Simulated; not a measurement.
# O4Pa4, r2SCAN: a self-consistent calculation at fixed positions

Program: an electronic-structure code (development build), plane waves with its own PAW datasets. The cell is strained, with displaced atoms. It was generated, and needn't be a real material.

## Input

Lengths are in Å, energies in eV and positions fractional. Keys for the starting density, mixing and convergence are left out.

```yaml
crystal:
  lattice:
    - [-2.411704, 0.006101, 2.450244]
    - [2.414466, -4.958889, 2.440805]
    - [2.36835, 4.924976, 2.419093]
  atoms:
    - { symbol: O, position: [0.979663, 0.964378, 0.02918] }
    - { symbol: O, position: [0.995236, 0.499991, 0.492432] }
    - { symbol: O, position: [0.561356, 0.026773, 0.531919] }
    - { symbol: O, position: [0.439114, 0.527481, 0.069476] }
    - { symbol: Pa, position: [0.942554, 0.274662, 0.796152] }
    - { symbol: Pa, position: [0.99344, 0.74489, 0.24008] }
    - { symbol: Pa, position: [0.484506, 0.224154, 0.314588] }
    - { symbol: Pa, position: [0.478129, 0.766663, 0.739479] }
kpoints:
  mp_grid: { grid: [5, 3, 3], shift: [0.0, 0.0, 0.0] }
magnetization:
  spin_polarized: false
scf:
  occupations: { method: fermi_dirac, width: 0.0887 }
  lower_state_search: "off"
hamiltonian:
  pseudopotentials: { kind: paw }
  xc: r2scan
basis:
  ecutwfc: 500
```

## Result

- Free energy: -56912.1520 eV per cell, -7114.0190 eV per atom (its zero depends on the PAW datasets)
- Energy extrapolated to zero smearing: -56912.0050 eV per cell
- Valence electrons: 76
- k-points at the start of the run: 23
- Spin: not polarised

Electrons near each atom are the smooth valence density's integral over a sphere (radii in Å: O 0.95, Pa 1.40). The spheres may overlap, only waves up to 11 Å⁻¹ are summed, and the values aren't ionic charges.

| Atom | Electrons |
|---|---|
| O 1 | 5.83 |
| O 2 | 5.79 |
| O 3 | 5.93 |
| O 4 | 5.87 |
| Pa 5 | 10.00 |
| Pa 6 | 10.31 |
| Pa 7 | 10.12 |
| Pa 8 | 9.95 |

Long-wave Fourier components of the smooth valence density, as the integral over the cell of the density times exp(-iG·r), in electrons:

| h k l | d, Å | Re | Im |
|---|---|---|---|
| 0 1 0 | 5.638 | 0.63 | 1.42 |
| 0 0 1 | 5.586 | -1.58 | -2.11 |
| 0 1 -1 | 4.942 | -1.71 | 2.66 |
| 1 0 0 | 3.438 | 0.40 | 1.72 |
| 0 1 1 | 3.409 | 0.80 | 4.45 |
| 0 2 -1 | 2.978 | 3.76 | 4.74 |
| 0 1 -2 | 2.955 | -7.11 | -1.34 |
| 1 1 0 | 2.950 | -0.15 | 4.66 |
| 1 0 1 | 2.948 | 1.77 | -2.93 |
| 1 -1 0 | 2.921 | -4.11 | 1.84 |
| 1 0 -1 | 2.908 | 5.76 | -1.04 |
| 1 -1 1 | 2.827 | 0.31 | -2.67 |
| 0 2 0 | 2.819 | -0.15 | -0.48 |
| 1 1 -1 | 2.817 | -0.18 | -1.31 |

This state isn't known to be the ground state.
